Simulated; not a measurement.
# O3PbTi, PBEsol with spin-orbit coupling: a self-consistent calculation at fixed positions

Program: an electronic-structure code (development build), plane waves with its own PAW datasets. The cell is strained, with displaced atoms. It was generated, and needn't be a real material.

## Input

Lengths are in Å, energies in eV and positions fractional. Keys for the starting density, mixing and convergence are left out.

```yaml
crystal:
  lattice:
    - [4.01395316, -0.05909463, 0.01866824]
    - [-0.05909463, 3.99385835, -0.12237042]
    - [0.0197724, -0.12960814, 4.22386719]
  atoms:
    - { symbol: O, position: [0.51414446, 0.99450905, 0.62262256] }
    - { symbol: O, position: [0.01138869, 0.48586003, 0.60279109] }
    - { symbol: O, position: [0.49906288, 0.51445022, 0.14173313] }
    - { symbol: Pb, position: [0.02796321, 0.97122839, 0.99830112] }
    - { symbol: Ti, position: [0.5199061, 0.52694037, 0.52519778], spin: 1, spin_axis: [0.00468, -0.03067, 0.99952] }
kpoints:
  mp_grid: { grid: [5, 5, 4], shift: [0.0, 0.5, 0.0] }
magnetization:
  noncollinear: true
  spin_orbit: true
scf:
  occupations: { method: gaussian, width: 0.0157 }
hamiltonian:
  pseudopotentials: { kind: paw_fr }
  xc: pbesol
basis:
  ecutwfc: 420
```

## Result

- Free energy: -15952.5628 eV per cell, -3190.5126 eV per atom (its zero depends on the PAW datasets)
- Energy extrapolated to zero smearing: -15952.5628 eV per cell
- Valence electrons: 44
- k-points at the start of the run: 100
- Spin: spinor wavefunctions, with every site's spin moment under 0.01 μB

Electrons near each atom are the smooth valence density's integral over a sphere (radii in Å: O 0.95, Pb 1.40, Ti 1.40). The spheres may overlap, only waves up to 11 Å⁻¹ are summed, and the values aren't ionic charges.

| Atom | Electrons |
|---|---|
| O 1 | 5.64 |
| O 2 | 5.62 |
| O 3 | 5.77 |
| Pb 4 | 11.81 |
| Ti 5 | 12.42 |

Long-wave Fourier components of the smooth valence density, as the integral over the cell of the density times exp(-iG·r), in electrons:

| h k l | d, Å | Re | Im |
|---|---|---|---|
| 0 0 1 | 4.218 | -3.73 | 4.20 |
| 1 0 0 | 4.013 | -4.40 | -0.50 |
| 0 1 0 | 3.987 | -4.33 | 3.33 |
| 0 1 -1 | 2.990 | 11.6 | -2.30 |
| 1 0 1 | 2.919 | 10.7 | -0.18 |
| 1 0 -1 | 2.896 | 11.1 | -4.12 |
| 1 -1 0 | 2.870 | 9.28 | -0.48 |
| 0 1 1 | 2.813 | 11.4 | 3.26 |
| 1 1 0 | 2.788 | 9.09 | -2.17 |
| 1 -1 1 | 2.430 | 7.16 | -9.78 |
| 1 1 -1 | 2.367 | 8.04 | 8.21 |
| 1 -1 -1 | 2.320 | 7.54 | 3.84 |
| 1 1 1 | 2.287 | 7.53 | -5.15 |
| 0 0 2 | 2.109 | 9.79 | -11.0 |

This state isn't known to be the ground state.
